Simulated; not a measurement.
# Br8Pa2, PBE: a self-consistent calculation at fixed positions

Program: an electronic-structure code (development build), plane waves with its own PAW datasets. The cell is strained, with displaced atoms. It was generated, and needn't be a real material.

## Input

Lengths are in Å, energies in eV and positions fractional. Keys for the starting density, mixing and convergence are left out.

```yaml
crystal:
  lattice:
    - [-4.332804, 4.271087, 3.801603]
    - [4.379111, -4.382618, 3.97664]
    - [4.338319, 4.388134, -3.925286]
  atoms:
    - { symbol: Br, position: [0.354295, 0.785936, 0.56091] }
    - { symbol: Br, position: [0.790758, 0.742871, 0.435594] }
    - { symbol: Br, position: [0.744151, 0.802594, 0.938648] }
    - { symbol: Br, position: [0.819228, 0.361223, 0.053739] }
    - { symbol: Br, position: [0.664409, 0.216869, 0.464356] }
    - { symbol: Br, position: [0.219721, 0.632367, 0.964657] }
    - { symbol: Br, position: [0.273248, 0.211203, 0.061306] }
    - { symbol: Br, position: [0.196221, 0.257396, 0.558539] }
    - { symbol: Pa, position: [0.130336, 0.864419, 0.243554] }
    - { symbol: Pa, position: [0.881759, 0.10774, 0.750584] }
kpoints:
  mp_grid: { grid: [3, 3, 3], shift: [0.0, 0.0, 0.0] }
magnetization:
  spin_polarized: false
scf:
  occupations: { method: fermi_dirac }
  lower_state_search: "off"
hamiltonian:
  pseudopotentials: { kind: paw }
  xc: pbe
basis:
  ecutwfc: 420
```

## Result

- Free energy: -49574.6147 eV per cell, -4957.4615 eV per atom (its zero depends on the PAW datasets)
- Energy extrapolated to zero smearing: -49574.3238 eV per cell
- Valence electrons: 82
- k-points at the start of the run: 14
- Spin: not polarised

Electrons near each atom are the smooth valence density's integral over a sphere (radii in Å: Br 1.40, Pa 1.40). The spheres may overlap, only waves up to 11 Å⁻¹ are summed, and the values aren't ionic charges.

| Atom | Electrons |
|---|---|
| Br 1 | 6.14 |
| Br 2 | 6.20 |
| Br 3 | 6.17 |
| Br 4 | 6.18 |
| Br 5 | 6.14 |
| Br 6 | 6.19 |
| Br 7 | 6.17 |
| Br 8 | 6.14 |
| Pa 9 | 9.70 |
| Pa 10 | 9.77 |

Long-wave Fourier components of the smooth valence density, as its integral over the cell times exp(-iG·r), in electrons:

| h k l | d, Å | Re | Im |
|---|---|---|---|
| 0 0 1 | 6.147 | 0.50 | 0.07 |
| 1 -1 0 | 6.138 | 0.84 | 2.30 |
| 0 1 -1 | 5.869 | -13.4 | -1.42 |
| 0 1 0 | 5.837 | 11.4 | 0.84 |
| 1 0 -1 | 5.769 | 13.3 | -1.05 |
| 1 0 0 | 5.704 | 12.7 | -0.38 |
| 1 -1 -1 | 4.359 | 19.3 | -1.65 |
| 1 -1 1 | 4.328 | -19.2 | 1.89 |
| 1 1 -1 | 3.888 | -0.92 | 0.49 |
| 1 -2 0 | 3.512 | 1.60 | 0.69 |
| 1 -2 1 | 3.511 | -0.39 | 1.16 |
| 0 1 -2 | 3.500 | -1.63 | -1.49 |
| 1 0 -2 | 3.486 | 1.22 | 0.40 |
| 0 1 1 | 3.479 | 0.99 | 1.53 |

This state isn't known to be the ground state.
